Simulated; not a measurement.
# YPrRb2S4, a composed functional: a self-consistent calculation at fixed positions

Program: an electronic-structure code (development build), plane waves with its own PAW datasets. The cell is a crystal's, with a point defect. It was generated, and needn't be a real material.

## Input

Lengths are in Å, energies in eV and positions fractional. Keys for the starting density, mixing and convergence are left out.

```yaml
crystal:
  lattice:
    - [6.066596, 3.511892, 0.007883]
    - [-2.020136, 3.50832, -0.000956]
    - [2.030514, 1.173355, 7.623886]
  atoms:
    - { symbol: "Y", position: [0.005695, 0.47055, 0.506151] }
    - { symbol: Pr, position: [0.492685, 0.986553, 0.519885] }
    - { symbol: Rb, position: [0.991947, 0.041728, 0.021271] }
    - { symbol: Rb, position: [0.497294, 0.462045, 0.992093] }
    - { symbol: S, position: [0.245014, 0.492458, 0.696638] }
    - { symbol: S, position: [0.765403, 0.968071, 0.688136] }
    - { symbol: S, position: [0.243601, 0.92969, 0.303731] }
    - { symbol: S, position: [0.729301, 0.50274, 0.313313] }
kpoints:
  mp_grid: { grid: [3, 5, 3], shift: [0.0, 0.5, 0.5] }
magnetization:
  spin_polarized: false
scf:
  occupations: { method: gaussian, width: 0.02 }
  lower_state_search: "off"
hamiltonian:
  pseudopotentials: { kind: paw }
  xc: { exchange: b88, correlation: pbe }
basis:
  ecutwfc: 420
```

## Result

- Free energy: -21018.3336 eV per cell, -2627.2917 eV per atom (its zero depends on the PAW datasets)
- Energy extrapolated to zero smearing: -21018.3302 eV per cell
- Valence electrons: 66
- k-points at the start of the run: 23
- Spin: not polarised

Electrons near each atom are the smooth valence density's integral over a sphere (radii in Å: Y 1.40, Pr 1.40, Rb 1.40, S 1.32). The spheres may overlap, only waves up to 11 Å⁻¹ are summed, and the values aren't ionic charges.

| Atom | Electrons |
|---|---|
| Y 1 | 8.86 |
| Pr 2 | 10.48 |
| Rb 3 | 7.49 |
| Rb 4 | 7.49 |
| S 5 | 5.46 |
| S 6 | 5.44 |
| S 7 | 5.38 |
| S 8 | 5.38 |

Long-wave Fourier components of the smooth valence density, as its integral over the cell times exp(-iG·r), in electrons:

| h k l | d, Å | Re | Im |
|---|---|---|---|
| 0 0 1 | 7.621 | -12.9 | 1.07 |
| 1 0 0 | 6.698 | -1.33 | -0.61 |
| 1 0 1 | 5.982 | 1.35 | -0.70 |
| 1 0 -1 | 4.425 | 0.85 | 1.41 |
| 0 1 0 | 4.048 | 0.54 | -1.01 |
| 1 0 2 | 3.834 | -1.01 | -0.99 |
| 0 0 2 | 3.811 | 13.0 | -3.19 |
| 0 1 -1 | 3.576 | -1.50 | -2.54 |
| 0 1 1 | 3.575 | 0.20 | -2.85 |
| 1 1 0 | 3.468 | -1.64 | -1.16 |
| 2 0 1 | 3.466 | 0.51 | 1.33 |
| 1 -1 0 | 3.461 | -2.83 | 2.17 |
| 1 1 1 | 3.355 | 9.31 | -1.89 |
| 1 -1 1 | 3.350 | 9.70 | -0.86 |

This state isn't known to be the ground state.
